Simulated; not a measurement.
# Cr4, revPBE: a self-consistent calculation at fixed positions

Program: an electronic-structure code (development build), plane waves with its own PAW datasets. The cell is disordered. It was generated, and needn't be a real material.

## Input

Lengths are in Å, energies in eV and positions fractional. Keys for the starting density, mixing and convergence are left out.

```yaml
crystal:
  lattice:
    - [4.134017, -0.271835, 0.262467]
    - [0.746605, 3.500528, 1.016214]
    - [1.248586, 0.028984, 4.054864]
  atoms:
    - { symbol: Cr, position: [0.913886, 0.383463, 0.921124] }
    - { symbol: Cr, position: [0.369022, 0.229666, 0.281772] }
    - { symbol: Cr, position: [0.462515, 0.580905, 0.63608] }
    - { symbol: Cr, position: [0.820488, 0.032182, 0.566692] }
kpoints:
  mp_grid: { grid: [5, 5, 5], shift: [0.0, 0.5, 0.5] }
magnetization:
  spin_polarized: false
scf:
  occupations: { method: fermi_dirac }
  lower_state_search: "off"
hamiltonian:
  pseudopotentials: { kind: paw }
  xc: revpbe
basis:
  ecutwfc: 420
```

## Result

- Free energy: -13519.6738 eV per cell, -3379.9184 eV per atom (its zero depends on the PAW datasets)
- Energy extrapolated to zero smearing: -13519.5750 eV per cell
- Valence electrons: 56
- k-points at the start of the run: 63
- Spin: not polarised

Electrons near each atom are the smooth valence density's integral over a sphere (radii in Å: Cr 1.40). The spheres may overlap, only waves up to 11 Å⁻¹ are summed, and the values aren't ionic charges.

| Atom | Electrons |
|---|---|
| Cr 1 | 13.80 |
| Cr 2 | 13.80 |
| Cr 3 | 13.92 |
| Cr 4 | 13.92 |

Long-wave Fourier components of the smooth valence density, as its integral over the cell times exp(-iG·r), in electrons:

| h k l | d, Å | Re | Im |
|---|---|---|---|
| 1 0 0 | 3.880 | -3.99 | 4.92 |
| 0 0 1 | 3.794 | -9.57 | 7.08 |
| 0 1 0 | 3.513 | -5.28 | -14.2 |
| 1 0 1 | 3.299 | -0.19 | 4.37 |
| 0 1 1 | 3.066 | -18.5 | -12.0 |
| 1 1 1 | 2.861 | -3.39 | 1.09 |
| 1 1 0 | 2.665 | 3.98 | 1.35 |
| 1 -1 0 | 2.547 | 5.21 | 8.82 |
| 1 0 -1 | 2.358 | 17.8 | -4.57 |
| 0 1 -1 | 2.267 | -0.50 | 1.73 |
| 1 -1 -1 | 2.115 | 0.41 | -4.02 |
| 1 -1 1 | 2.114 | -24.0 | -10.1 |
| 1 1 2 | 2.031 | 11.8 | -16.4 |
| 2 0 1 | 2.011 | 2.02 | 1.80 |

This state isn't known to be the ground state.
